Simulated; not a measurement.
# NdO6Ba2Re, PBE +U: a self-consistent calculation at fixed positions

Program: an electronic-structure code (development build), plane waves with its own PAW datasets. The cell is a known structure type with other elements put in, at an estimated volume. It was generated, and needn't be a real material.

## Input

Lengths are in Å, energies in eV and positions fractional. Keys for the starting density, mixing and convergence are left out.

```yaml
crystal:
  lattice:
    - [0.0, 4.192929, 4.192929]
    - [4.192929, 0.0, 4.192929]
    - [4.192929, 4.192929, 0.0]
  atoms:
    - { symbol: Nd, position: [0.5, 0.5, 0.5], spin: 3.0 }
    - { symbol: O, position: [0.75, 0.25, 0.25], spin: 0.0 }
    - { symbol: O, position: [0.25, 0.75, 0.25], spin: 0.0 }
    - { symbol: O, position: [0.25, 0.75, 0.75], spin: 0.0 }
    - { symbol: O, position: [0.75, 0.25, 0.75], spin: 0.0 }
    - { symbol: O, position: [0.25, 0.25, 0.75], spin: 0.0 }
    - { symbol: O, position: [0.75, 0.75, 0.25], spin: 0.0 }
    - { symbol: Ba, position: [0.25, 0.25, 0.25], spin: 0.0 }
    - { symbol: Ba, position: [0.75, 0.75, 0.75], spin: 0.0 }
    - { symbol: Re, position: [0.0, 0.0, 0.0], spin: 2.0 }
kpoints:
  mp_grid: { grid: [4, 4, 4], shift: [0.0, 0.0, 0.0] }
magnetization:
  spin_polarized: true
scf:
  occupations: { method: fermi_dirac }
hamiltonian:
  pseudopotentials: { kind: paw }
  xc: pbe
  hubbard:
    projectors: all-electron-ortho-atomic
    sites:
      - { species: Nd, l: f, u_eff: 4.86 }
      - { species: Re, l: d, u_eff: 2.85 }
      - { species: O, l: p, u_eff: 5.99 }
    double_counting: amf
basis:
  ecutwfc: 420
```

## Result

- Free energy: -33515.5738 eV per cell, -3351.5574 eV per atom (its zero depends on the PAW datasets)
- Energy extrapolated to zero smearing: -33515.5709 eV per cell
- Valence electrons: 85
- k-points at the start of the run: 36 (the crystal's symmetry wasn't imposed)
- Spin: collinear
- Total spin moment of the cell: about 1.0 μB

Electrons near each atom are the smooth valence density's integral over a sphere (radii in Å: Nd 1.40, O 0.95, Ba 1.40, Re 1.40). The spheres may overlap, only waves up to 11 Å⁻¹ are summed, and the values aren't ionic charges. The spin moments are the program's own, from other spheres that don't overlap.

| Atom | Electrons | Spin moment, μB |
|---|---|---|
| Nd 1 | 12.33 | 0.06 |
| O 2 | 5.71 | 0.02 |
| O 3 | 5.71 | 0.02 |
| O 4 | 5.71 | 0.02 |
| O 5 | 5.71 | 0.02 |
| O 6 | 5.71 | 0.02 |
| O 7 | 5.71 | 0.02 |
| Ba 8 | 7.37 | 0.00 |
| Ba 9 | 7.37 | 0.00 |
| Re 10 | 13.65 | 0.47 |

Long-wave Fourier components of the smooth valence density, as its integral over the cell times exp(-iG·r), in electrons:

| h k l | d, Å | Re | Im |
|---|---|---|---|
| 0 0 1 | 4.842 | 1.38 | 0.00 |
| 0 1 0 | 4.842 | 1.38 | 0.00 |
| 1 0 0 | 4.842 | 1.37 | 0.00 |
| 1 1 1 | 4.842 | 1.38 | 0.00 |
| 0 1 1 | 4.193 | 19.2 | 0.00 |
| 1 0 1 | 4.193 | 19.2 | 0.00 |
| 1 1 0 | 4.193 | 19.2 | 0.00 |
| 0 1 -1 | 2.965 | 12.1 | 0.00 |
| 1 0 -1 | 2.965 | 12.1 | 0.00 |
| 1 1 2 | 2.965 | 12.1 | 0.00 |
| 1 2 1 | 2.965 | 12.1 | 0.00 |
| 1 -1 0 | 2.965 | 12.1 | 0.00 |
| 2 1 1 | 2.965 | 12.1 | 0.00 |
| 0 1 2 | 2.528 | 1.58 | 0.00 |

A later search on this cell and these settings reached a lower state, so the state above isn't the ground state. An open f shell has many self-consistent states, and a run often ends in a higher one.
